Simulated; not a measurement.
# La2, a composed functional: a self-consistent calculation at fixed positions

Program: an electronic-structure code (development build), plane waves with its own PAW datasets. The cell is a known structure type with other elements put in, at an estimated volume. It was generated, and needn't be a real material.

## Input

Lengths are in Å, energies in eV and positions fractional. Keys for the starting density, mixing and convergence are left out.

```yaml
crystal:
  lattice:
    - [1.98255233, 3.31193405, -0.04799907]
    - [-1.96219358, 3.30018059, -0.02765341]
    - [-0.03226735, -0.06927155, 6.43034155]
  atoms:
    - { symbol: La, position: [0.335459, 0.309228, 0.239833] }
    - { symbol: La, position: [0.675816, 0.678541, 0.743774] }
kpoints:
  mp_grid: { grid: [3, 3, 2], shift: [0, 0, 0] }
magnetization:
  spin_polarized: false
scf:
  occupations: { method: methfessel_paxton, width: 0.0559 }
hamiltonian:
  pseudopotentials: { kind: paw }
  xc: { preset: r2scan0, exx: 0.273 }
basis:
  ecutwfc: 500
```

## Result

The hybrid ran on the mesh above. Its free energy and density were then corrected to a 5×5×3 mesh, by adding the change that an r2SCAN run showed between the two meshes.

- Free energy: -12528.8854 eV per cell, -6264.4427 eV per atom (its zero depends on the PAW datasets)
- Valence electrons: 22
- k-points at the start of the run: 10
- Spin: not polarised

Electrons near each atom are the smooth valence density's integral over a sphere (radii in Å: La 1.40). The spheres may overlap, only waves up to 11 Å⁻¹ are summed, and the values aren't ionic charges.

| Atom | Electrons |
|---|---|
| La 1 | 8.13 |
| La 2 | 8.13 |

Long-wave Fourier components of the smooth valence density, as its integral over the cell times exp(-iG·r), in electrons:

| h k l | d, Å | Re | Im |
|---|---|---|---|
| 0 0 1 | 6.429 | 0.22 | 0.01 |
| 1 0 0 | 3.396 | -4.49 | 0.16 |
| 0 1 0 | 3.379 | -3.74 | -0.14 |
| 1 1 0 | 3.305 | -5.55 | -0.02 |
| 0 0 2 | 3.214 | -8.58 | -0.89 |
| 1 0 -1 | 3.028 | 6.81 | -0.59 |
| 0 1 -1 | 2.994 | 7.02 | -0.09 |
| 0 1 1 | 2.987 | -7.06 | -0.64 |
| 1 0 1 | 2.978 | -6.74 | -0.11 |
| 1 1 -1 | 2.966 | -6.07 | 0.29 |
| 1 1 1 | 2.913 | 5.78 | 0.32 |
| 1 0 -2 | 2.358 | 2.50 | -0.35 |
| 0 1 -2 | 2.332 | 2.01 | -0.13 |
| 1 1 -2 | 2.330 | 2.87 | -0.29 |

This state isn't known to be the ground state.
